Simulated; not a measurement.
# PF5KTl2Mo, PBE: a self-consistent calculation at fixed positions

Program: an electronic-structure code (development build), plane waves with its own PAW datasets. The cell is a crystal's, with a point defect. It was generated, and needn't be a real material.

## Input

Lengths are in Å, energies in eV and positions fractional. Keys for the starting density, mixing and convergence are left out.

```yaml
crystal:
  lattice:
    - [0.088569, 4.48723, 4.678669]
    - [4.73344, 0.028836, 4.738402]
    - [4.603938, 4.41746, 0.158338]
  atoms:
    - { symbol: P, position: [0.79427, 0.195578, 0.265387] }
    - { symbol: F, position: [0.187943, 0.778016, 0.246947] }
    - { symbol: F, position: [0.215932, 0.745655, 0.803464] }
    - { symbol: F, position: [0.746697, 0.266585, 0.763017] }
    - { symbol: F, position: [0.217409, 0.176182, 0.811564] }
    - { symbol: F, position: [0.753437, 0.761065, 0.306225] }
    - { symbol: K, position: [0.516611, 0.490395, 0.534952] }
    - { symbol: Tl, position: [0.244476, 0.251551, 0.202839] }
    - { symbol: Tl, position: [0.729917, 0.772059, 0.765937] }
    - { symbol: Mo, position: [0.968984, 0.993367, 0.00935] }
kpoints:
  mp_grid: { grid: [4, 4, 4], shift: [0.0, 0.0, 0.5] }
magnetization:
  spin_polarized: false
scf:
  occupations: { method: fermi_dirac }
  lower_state_search: "off"
hamiltonian:
  pseudopotentials: { kind: paw }
  xc: pbe
basis:
  ecutwfc: 420
```

## Result

- Free energy: -34181.0325 eV per cell, -3418.1033 eV per atom (its zero depends on the PAW datasets)
- Energy extrapolated to zero smearing: -34180.9318 eV per cell
- Valence electrons: 89
- k-points at the start of the run: 32
- Spin: not polarised

Electrons near each atom are the smooth valence density's integral over a sphere (radii in Å: P 1.39, F 0.96, K 1.40, Tl 1.40, Mo 1.40). The spheres may overlap, only waves up to 11 Å⁻¹ are summed, and the values aren't ionic charges.

| Atom | Electrons |
|---|---|
| P 1 | 4.73 |
| F 2 | 6.70 |
| F 3 | 6.69 |
| F 4 | 6.73 |
| F 5 | 6.69 |
| F 6 | 6.69 |
| K 7 | 8.17 |
| Tl 8 | 11.12 |
| Tl 9 | 11.11 |
| Mo 10 | 12.87 |

Long-wave Fourier components of the smooth valence density, as its integral over the cell times exp(-iG·r), in electrons:

| h k l | d, Å | Re | Im |
|---|---|---|---|
| 1 1 1 | 5.369 | 7.36 | 5.80 |
| 0 1 0 | 5.323 | 10.1 | 3.55 |
| 1 0 0 | 5.239 | 8.94 | 0.66 |
| 0 0 1 | 5.131 | 10.6 | 3.61 |
| 1 1 0 | 4.625 | 8.60 | 1.21 |
| 0 1 1 | 4.620 | 13.9 | -5.01 |
| 1 0 1 | 4.437 | 7.49 | -11.5 |
| 1 2 1 | 3.349 | 22.5 | -1.63 |
| 2 1 1 | 3.238 | 14.4 | 1.09 |
| 1 -1 0 | 3.216 | 21.2 | -2.02 |
| 1 0 -1 | 3.194 | 21.3 | -2.42 |
| 1 1 2 | 3.185 | 17.3 | -1.12 |
| 0 1 -1 | 3.167 | 14.2 | -1.92 |
| 2 2 1 | 2.829 | 0.86 | 7.26 |

This state isn't known to be the ground state.
